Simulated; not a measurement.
# Ga2CaCu2, a composed functional +U: a self-consistent calculation at fixed positions

Program: an electronic-structure code (development build), plane waves with its own PAW datasets. The cell is a known structure type with other elements put in, then strained and with its atoms displaced. It was generated, and needn't be a real material.

## Input

Lengths are in Å, energies in eV and positions fractional. Keys for the starting density, mixing and convergence are left out.

```yaml
crystal:
  lattice:
    - [0.011028, 4.225741, -0.013192]
    - [4.240216, 0.011028, 0.004251]
    - [2.120361, 2.134711, -5.250947]
  atoms:
    - { symbol: Ga, position: [0.387496, 0.380768, 0.22989] }
    - { symbol: Ga, position: [0.619286, 0.607072, 0.769119] }
    - { symbol: Ca, position: [0.00176, 0.994632, 0.000766] }
    - { symbol: Cu, position: [0.758943, 0.250191, 0.493114] }
    - { symbol: Cu, position: [0.236504, 0.753722, 0.497045] }
kpoints:
  mp_grid: { grid: [5, 5, 4], shift: [0.5, 0.0, 0.0] }
magnetization:
  spin_polarized: false
scf:
  occupations: { method: fermi_dirac, width: 0.1111 }
  lower_state_search: "off"
hamiltonian:
  pseudopotentials: { kind: paw }
  xc:
    exchange: { pbe: { weight: 1.0, kappa: 1.134, mu: 0.2143 } }
    correlation: lda
  hubbard:
    projectors: all-electron-ortho-atomic
    sites: [{ species: Ga, l: d, u_eff: 5.62 }]
basis:
  ecutwfc: 420
```

## Result

- Free energy: -22792.5987 eV per cell, -4558.5197 eV per atom (its zero depends on the PAW datasets)
- Energy extrapolated to zero smearing: -22792.5417 eV per cell
- Valence electrons: 74
- k-points at the start of the run: 51
- Spin: not polarised

Electrons near each atom are the smooth valence density's integral over a sphere (radii in Å: Ga 1.40, Ca 1.40, Cu 1.40). The spheres may overlap, only waves up to 11 Å⁻¹ are summed, and the values aren't ionic charges.

| Atom | Electrons |
|---|---|
| Ga 1 | 12.29 |
| Ga 2 | 12.27 |
| Ca 3 | 8.41 |
| Cu 4 | 18.55 |
| Cu 5 | 18.55 |

Eigenvalues of the Hubbard occupation matrices (for one spin):

- Ga 1 3d: 1.00 1.00 1.00 1.00 1.00
- Ga 2 3d: 1.00 1.00 1.00 1.00 1.00

Long-wave Fourier components of the smooth valence density, as its integral over the cell times exp(-iG·r), in electrons:

| h k l | d, Å | Re | Im |
|---|---|---|---|
| 0 0 1 | 5.246 | -23.9 | -1.10 |
| 0 1 0 | 3.934 | -8.55 | -0.38 |
| 0 1 1 | 3.929 | -9.31 | -0.45 |
| 1 0 1 | 3.928 | -10.7 | 0.09 |
| 1 0 0 | 3.911 | -6.38 | 0.28 |
| 1 1 1 | 3.001 | -5.36 | -0.50 |
| 1 -1 0 | 2.985 | -5.34 | -2.11 |
| 1 0 2 | 2.703 | 16.0 | -0.16 |
| 0 1 -1 | 2.701 | 14.6 | 0.53 |
| 0 1 2 | 2.695 | 15.9 | 0.61 |
| 1 0 -1 | 2.686 | 12.5 | -0.23 |
| 0 0 2 | 2.623 | 15.8 | 1.53 |
| 1 1 2 | 2.608 | 34.0 | 1.84 |
| 1 1 0 | 2.602 | 34.2 | 0.20 |

This state isn't known to be the ground state.
